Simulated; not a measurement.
# TbO4BrBi2, PBE: a self-consistent calculation at fixed positions

Program: an electronic-structure code (development build), plane waves with its own PAW datasets. The cell is strained, with displaced atoms. It was generated, and needn't be a real material.

## Input

Lengths are in Å, energies in eV and positions fractional. Keys for the starting density, mixing and convergence are left out.

```yaml
crystal:
  lattice:
    - [3.880911, 0.044361, -0.042195]
    - [0.044361, 4.002573, -0.075038]
    - [-0.09958, -0.177092, 9.340186]
  atoms:
    - { symbol: Tb, position: [0.999531, 0.007225, 0.001084], spin: 6, spin_axis: [-0.01066, -0.01896, 0.99976] }
    - { symbol: O, position: [0.501268, 0.019497, 0.856387] }
    - { symbol: O, position: [0.002212, 0.49434, 0.844674] }
    - { symbol: O, position: [0.50814, 0.992863, 0.147326] }
    - { symbol: O, position: [0.980804, 0.530003, 0.159682] }
    - { symbol: Br, position: [0.006945, 0.982627, 0.502412] }
    - { symbol: Bi, position: [0.492143, 0.492468, 0.726687] }
    - { symbol: Bi, position: [0.50004, 0.510159, 0.2799] }
kpoints:
  mp_grid: { grid: [5, 5, 2], shift: [0.5, 0.5, 0.5] }
magnetization:
  noncollinear: true
  spin_orbit: false
scf:
  occupations: { method: fermi_dirac }
hamiltonian:
  pseudopotentials: { kind: paw }
  xc: pbe
basis:
  ecutwfc: 420
```

## Result

- Free energy: -39795.0871 eV per cell, -4974.3859 eV per atom (its zero depends on the PAW datasets)
- Energy extrapolated to zero smearing: -39795.0173 eV per cell
- Valence electrons: 80
- k-points at the start of the run: 25
- Spin: spinor wavefunctions
- Total spin moment of the cell: about (-0.1, -0.1, 6.0) μB

Electrons near each atom are the smooth valence density's integral over a sphere (radii in Å: Tb 1.40, O 0.95, Br 1.40, Bi 1.40). The spheres may overlap, only waves up to 11 Å⁻¹ are summed, and the values aren't ionic charges. The spin moments are the program's own, under a smooth weight round each atom that overlaps its neighbours', so an atom can show some of a neighbour's spin and they needn't add up to the total.

| Atom | Electrons | Spin moment (x, y, z), μB |
|---|---|---|
| Tb 1 | 16.70 | -0.06, -0.11, 5.74 |
| O 2 | 5.65 | 0.00, 0.00, 0.08 |
| O 3 | 5.67 | 0.00, 0.00, 0.04 |
| O 4 | 5.64 | 0.00, 0.00, 0.08 |
| O 5 | 5.66 | 0.00, 0.00, 0.04 |
| Br 6 | 6.06 | 0.00, 0.00, 0.00 |
| Bi 7 | 12.67 | 0.00, 0.00, 0.00 |
| Bi 8 | 12.65 | 0.00, 0.00, 0.00 |

Long-wave Fourier components of the smooth valence density, as its integral over the cell times exp(-iG·r), in electrons:

| h k l | d, Å | Re | Im |
|---|---|---|---|
| 0 0 1 | 9.334 | 20.3 | -0.11 |
| 0 0 2 | 4.667 | -8.01 | 0.68 |
| 0 1 0 | 4.000 | -1.68 | 0.39 |
| 1 0 0 | 3.880 | -1.72 | 0.23 |
| 0 1 -1 | 3.727 | 10.6 | -0.73 |
| 0 1 1 | 3.628 | 15.7 | -1.11 |
| 1 0 -1 | 3.609 | 10.6 | 0.81 |
| 1 0 1 | 3.556 | 12.9 | 0.67 |
| 0 0 3 | 3.111 | -1.06 | 0.08 |
| 0 1 -2 | 3.095 | 29.9 | 0.47 |
| 1 0 -2 | 3.014 | 27.3 | 0.79 |
| 0 1 2 | 2.982 | 31.6 | -1.54 |
| 1 0 2 | 2.953 | 28.0 | -0.77 |
| 1 1 0 | 2.816 | 10.7 | 0.74 |

This state isn't known to be the ground state. An open f shell has many self-consistent states, and a run often ends in a higher one.
